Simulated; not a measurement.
# CaS, a composed functional: a self-consistent calculation at fixed positions

Program: an electronic-structure code (development build), plane waves with its own PAW datasets. The cell is strained, with displaced atoms. It was generated, and needn't be a real material.

## Input

Lengths are in Å, energies in eV and positions fractional. Keys for the starting density, mixing and convergence are left out.

```yaml
crystal:
  lattice:
    - [-0.018969, 2.768312, 2.766798]
    - [2.73247, -0.008434, 2.756263]
    - [2.709801, 2.735107, 0.014235]
  atoms:
    - { symbol: Ca, position: [0.026281, 0.985768, 0.963718] }
    - { symbol: S, position: [0.484106, 0.546204, 0.506583] }
kpoints:
  mp_grid: { grid: [6, 6, 6], shift: [0.0, 0.5, 0.5] }
magnetization:
  spin_polarized: false
scf:
  occupations: { method: cold, width: 0.0835 }
  lower_state_search: "off"
hamiltonian:
  pseudopotentials: { kind: paw }
  xc: { exchange: { b88: 0.43, rpw86: 0.57 }, correlation: lda }
basis:
  ecutwfc: 420
```

## Result

- Free energy: -2783.5119 eV per cell, -1391.7560 eV per atom (its zero depends on the PAW datasets)
- Energy extrapolated to zero smearing: -2783.5119 eV per cell
- Valence electrons: 16
- k-points at the start of the run: 108
- Spin: not polarised

Electrons near each atom are the smooth valence density's integral over a sphere (radii in Å: Ca 1.40, S 1.32). The spheres may overlap, only waves up to 11 Å⁻¹ are summed, and the values aren't ionic charges.

| Atom | Electrons |
|---|---|
| Ca 1 | 8.64 |
| S 2 | 5.58 |

Long-wave Fourier components of the smooth valence density, as its integral over the cell times exp(-iG·r), in electrons:

| h k l | d, Å | Re | Im |
|---|---|---|---|
| 1 0 0 | 3.196 | 2.80 | -1.30 |
| 0 1 0 | 3.180 | 2.98 | 1.42 |
| 1 1 1 | 3.167 | 2.89 | 1.61 |
| 0 0 1 | 3.145 | 2.73 | 1.47 |
| 1 0 1 | 2.756 | 7.64 | 0.47 |
| 1 1 0 | 2.754 | 7.59 | -0.86 |
| 0 1 1 | 2.730 | 7.14 | 0.83 |
| 2 1 1 | 1.957 | 4.21 | -0.14 |
| 1 -1 0 | 1.954 | 4.02 | -0.58 |
| 1 2 1 | 1.940 | 3.92 | 0.46 |
| 0 1 -1 | 1.939 | 4.07 | -0.65 |
| 1 0 -1 | 1.938 | 3.83 | -1.20 |
| 1 1 2 | 1.925 | 3.78 | 1.06 |
| 2 0 1 | 1.671 | 2.43 | -0.30 |

This state isn't known to be the ground state.
